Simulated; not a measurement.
# Ru4Nd4Si4, PBE: a self-consistent calculation at fixed positions

Program: an electronic-structure code (development build), plane waves with its own PAW datasets. The cell is a known structure type with other elements put in, at an estimated volume. It was generated, and needn't be a real material.

## Input

Lengths are in Å, energies in eV and positions fractional. Keys for the starting density, mixing and convergence are left out.

```yaml
crystal:
  lattice:
    - [4.22702267, 4.22702267, 0.0]
    - [4.22702267, -4.22702267, 0.0]
    - [0.0, 0.0, 6.93748022]
  atoms:
    - { symbol: Ru, position: [0.0, 0.75, 0.0], spin: 2.0 }
    - { symbol: Ru, position: [0.5, 0.25, 0.0], spin: 2.0 }
    - { symbol: Ru, position: [0.0, 0.25, 0.0], spin: 2.0 }
    - { symbol: Ru, position: [0.5, 0.75, 0.0], spin: 2.0 }
    - { symbol: Nd, position: [0.25, 0.0, 0.676], spin: 3.0 }
    - { symbol: Nd, position: [0.75, 0.5, 0.676], spin: 3.0 }
    - { symbol: Nd, position: [0.25, 0.5, 0.324], spin: 3.0 }
    - { symbol: Nd, position: [0.75, 0.0, 0.324], spin: 3.0 }
    - { symbol: Si, position: [0.25, 0.0, 0.173] }
    - { symbol: Si, position: [0.75, 0.5, 0.173] }
    - { symbol: Si, position: [0.25, 0.5, 0.827] }
    - { symbol: Si, position: [0.75, 0.0, 0.827] }
kpoints:
  mp_grid: { grid: [3, 3, 3], shift: [0.5, 0.5, 0.5] }
magnetization:
  spin_polarized: true
scf:
  occupations: { method: gaussian, width: 0.0578 }
hamiltonian:
  pseudopotentials: { kind: paw }
  xc: pbe
basis:
  ecutwfc: 420
```

## Result

- Free energy: -55390.6722 eV per cell, -4615.8893 eV per atom (its zero depends on the PAW datasets)
- Energy extrapolated to zero smearing: -55390.6550 eV per cell
- Valence electrons: 136
- k-points at the start of the run: 14 (the crystal's symmetry wasn't imposed)
- Spin: collinear
- Total spin moment of the cell: about 15.2 μB

Electrons near each atom are the smooth valence density's integral over a sphere (radii in Å: Ru 1.40, Nd 1.40, Si 1.40). The spheres may overlap, only waves up to 11 Å⁻¹ are summed, and the values aren't ionic charges. The spin moments are the program's own, from other spheres that don't overlap.

| Atom | Electrons | Spin moment, μB |
|---|---|---|
| Ru 1 | 15.42 | -0.07 |
| Ru 2 | 15.42 | -0.06 |
| Ru 3 | 15.42 | -0.05 |
| Ru 4 | 15.42 | -0.06 |
| Nd 5 | 11.59 | 3.41 |
| Nd 6 | 11.59 | 3.41 |
| Nd 7 | 11.60 | 3.41 |
| Nd 8 | 11.60 | 3.41 |
| Si 9 | 3.76 | -0.01 |
| Si 10 | 3.76 | -0.01 |
| Si 11 | 3.76 | -0.01 |
| Si 12 | 3.76 | -0.01 |

Long-wave Fourier components of the smooth valence density, as its integral over the cell times exp(-iG·r), in electrons:

| h k l | d, Å | Re | Im |
|---|---|---|---|
| 0 0 1 | 6.938 | 42.8 | 0.00 |
| 1 1 1 | 3.610 | 22.8 | 0.01 |
| 1 1 -1 | 3.610 | -22.8 | 0.01 |
| 1 -1 1 | 3.610 | 22.8 | -0.01 |
| 1 -1 -1 | 3.610 | -22.8 | -0.01 |
| 0 0 2 | 3.469 | 21.1 | 0.00 |
| 2 0 0 | 2.989 | 7.96 | 0.00 |
| 0 2 0 | 2.989 | -7.98 | 0.00 |
| 2 0 1 | 2.745 | 44.5 | 0.00 |
| 2 0 -1 | 2.745 | 44.5 | 0.00 |
| 0 2 1 | 2.745 | -44.5 | 0.00 |
| 0 2 -1 | 2.745 | -44.5 | 0.00 |
| 1 1 2 | 2.682 | -20.4 | 0.00 |
| 1 1 -2 | 2.682 | 20.4 | 0.00 |

This state isn't known to be the ground state. An open f shell has many self-consistent states, and a run often ends in a higher one.
